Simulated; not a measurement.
# Cu2W2Ge2, r2SCAN +U: a self-consistent calculation at fixed positions

Program: an electronic-structure code (development build), plane waves with its own PAW datasets. The cell is a known structure type with other elements put in, then strained and with its atoms displaced. It was generated, and needn't be a real material.

## Input

Lengths are in Å, energies in eV and positions fractional. Keys for the starting density, mixing and convergence are left out.

```yaml
crystal:
  lattice:
    - [1.963768, 3.470151, 0.020862]
    - [-2.017087, 3.500935, -0.007844]
    - [0.049263, 0.012898, 6.952114]
  atoms:
    - { symbol: Cu, position: [0.326116, 0.337268, 0.258713] }
    - { symbol: Cu, position: [0.677578, 0.664839, 0.750204] }
    - { symbol: W, position: [0.986601, 0.016579, 0.992993] }
    - { symbol: W, position: [0.016093, 0.982367, 0.49622] }
    - { symbol: Ge, position: [0.307714, 0.356186, 0.742407] }
    - { symbol: Ge, position: [0.667752, 0.675326, 0.24902] }
kpoints:
  mp_grid: { grid: [5, 5, 3], shift: [0.5, 0.0, 0.5] }
magnetization:
  spin_polarized: false
scf:
  occupations: { method: fermi_dirac }
  lower_state_search: "off"
hamiltonian:
  pseudopotentials: { kind: paw }
  xc: r2scan
  hubbard:
    projectors: all-electron-ortho-atomic
    sites: [{ species: Cu, l: d, u_eff: 1.13 }]
basis:
  ecutwfc: 500
```

## Result

- Free energy: -42658.3156 eV per cell, -7109.7193 eV per atom (its zero depends on the PAW datasets)
- Energy extrapolated to zero smearing: -42658.2573 eV per cell
- Valence electrons: 94
- k-points at the start of the run: 38
- Spin: not polarised

Electrons near each atom are the smooth valence density's integral over a sphere (radii in Å: Cu 1.40, W 1.40, Ge 1.40). The spheres may overlap, only waves up to 11 Å⁻¹ are summed, and the values aren't ionic charges.

| Atom | Electrons |
|---|---|
| Cu 1 | 18.98 |
| Cu 2 | 19.03 |
| W 3 | 11.94 |
| W 4 | 12.00 |
| Ge 5 | 13.31 |
| Ge 6 | 13.25 |

Eigenvalues of the Hubbard occupation matrices (for one spin):

- Cu 1 3d: 0.96 0.96 0.97 0.97 0.98
- Cu 2 3d: 0.96 0.96 0.97 0.97 0.99

Long-wave Fourier components of the smooth valence density, as its integral over the cell times exp(-iG·r), in electrons:

| h k l | d, Å | Re | Im |
|---|---|---|---|
| 0 0 1 | 6.952 | -1.50 | 0.26 |
| 1 1 0 | 3.485 | -10.8 | 0.46 |
| 0 1 0 | 3.480 | -10.4 | 1.29 |
| 0 0 2 | 3.476 | -34.8 | 1.78 |
| 1 0 0 | 3.434 | -6.02 | -0.67 |
| 0 1 -1 | 3.125 | 9.48 | 0.80 |
| 1 1 1 | 3.120 | 9.01 | -1.34 |
| 1 1 -1 | 3.111 | -7.80 | -1.46 |
| 0 1 1 | 3.098 | -8.12 | -1.86 |
| 1 0 1 | 3.096 | -8.23 | 4.51 |
| 1 0 -1 | 3.061 | 9.19 | 0.80 |
| 0 1 -2 | 2.472 | 33.1 | -1.59 |
| 1 1 2 | 2.466 | 33.6 | 0.07 |
| 1 0 2 | 2.460 | 30.6 | 0.63 |

This state isn't known to be the ground state.
